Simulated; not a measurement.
# Ge4CaSrBe4, PBE: a self-consistent calculation at fixed positions

Program: an electronic-structure code (development build), plane waves with its own PAW datasets. The cell is a crystal's, with a point defect. It was generated, and needn't be a real material.

## Input

Lengths are in Å, energies in eV and positions fractional. Keys for the starting density, mixing and convergence are left out.

```yaml
crystal:
  lattice:
    - [3.903045, 0.105434, 0.001389]
    - [0.105434, 4.140707, 0.045446]
    - [0.003427, 0.112145, 9.730872]
  atoms:
    - { symbol: Ge, position: [0.232115, 0.204654, 0.360192] }
    - { symbol: Ge, position: [0.715318, 0.794076, 0.641419] }
    - { symbol: Ca, position: [0.272245, 0.290821, 0.740547] }
    - { symbol: Sr, position: [0.751581, 0.771558, 0.236346] }
    - { symbol: Be, position: [0.239634, 0.3002, 0.119541] }
    - { symbol: Be, position: [0.750584, 0.779922, 0.912359] }
    - { symbol: Ge, position: [0.728368, 0.245141, 0.01148] }
    - { symbol: Ge, position: [0.199603, 0.680346, 0.993102] }
    - { symbol: Be, position: [0.687524, 0.267123, 0.481961] }
    - { symbol: Be, position: [0.288653, 0.785577, 0.504337] }
kpoints:
  mp_grid: { grid: [5, 4, 2], shift: [0.0, 0.0, 0.0] }
magnetization:
  spin_polarized: false
scf:
  occupations: { method: fermi_dirac }
  lower_state_search: "off"
hamiltonian:
  pseudopotentials: { kind: paw }
  xc: pbe
basis:
  ecutwfc: 420
```

## Result

- Free energy: -22911.5828 eV per cell, -2291.1583 eV per atom (its zero depends on the PAW datasets)
- Energy extrapolated to zero smearing: -22911.5454 eV per cell
- Valence electrons: 84
- k-points at the start of the run: 22
- Spin: not polarised

Electrons near each atom are the smooth valence density's integral over a sphere (radii in Å: Ge 1.40, Ca 1.40, Sr 1.40, Be 1.31). The spheres may overlap, only waves up to 11 Å⁻¹ are summed, and the values aren't ionic charges.

| Atom | Electrons |
|---|---|
| Ge 1 | 13.27 |
| Ge 2 | 13.13 |
| Ca 3 | 8.54 |
| Sr 4 | 8.26 |
| Be 5 | 2.50 |
| Be 6 | 2.46 |
| Ge 7 | 13.34 |
| Ge 8 | 13.51 |
| Be 9 | 1.89 |
| Be 10 | 1.97 |

Long-wave Fourier components of the smooth valence density, as its integral over the cell times exp(-iG·r), in electrons:

| h k l | d, Å | Re | Im |
|---|---|---|---|
| 0 0 1 | 9.729 | 9.23 | -0.57 |
| 0 0 2 | 4.864 | 7.46 | -2.72 |
| 0 1 0 | 4.136 | 0.91 | -1.51 |
| 1 0 0 | 3.899 | -0.65 | -0.48 |
| 0 1 1 | 3.837 | -14.7 | -2.32 |
| 0 1 -1 | 3.776 | -1.67 | 2.57 |
| 1 0 -1 | 3.619 | 7.33 | 5.09 |
| 1 0 1 | 3.619 | -0.78 | -1.80 |
| 0 0 3 | 3.243 | 35.7 | -2.15 |
| 0 1 2 | 3.186 | 11.7 | 0.12 |
| 0 1 -2 | 3.116 | -19.6 | -0.05 |
| 1 0 -2 | 3.043 | -17.5 | -2.34 |
| 1 0 2 | 3.042 | 22.2 | 4.94 |
| 1 1 0 | 2.914 | -11.5 | 8.02 |

This state isn't known to be the ground state.
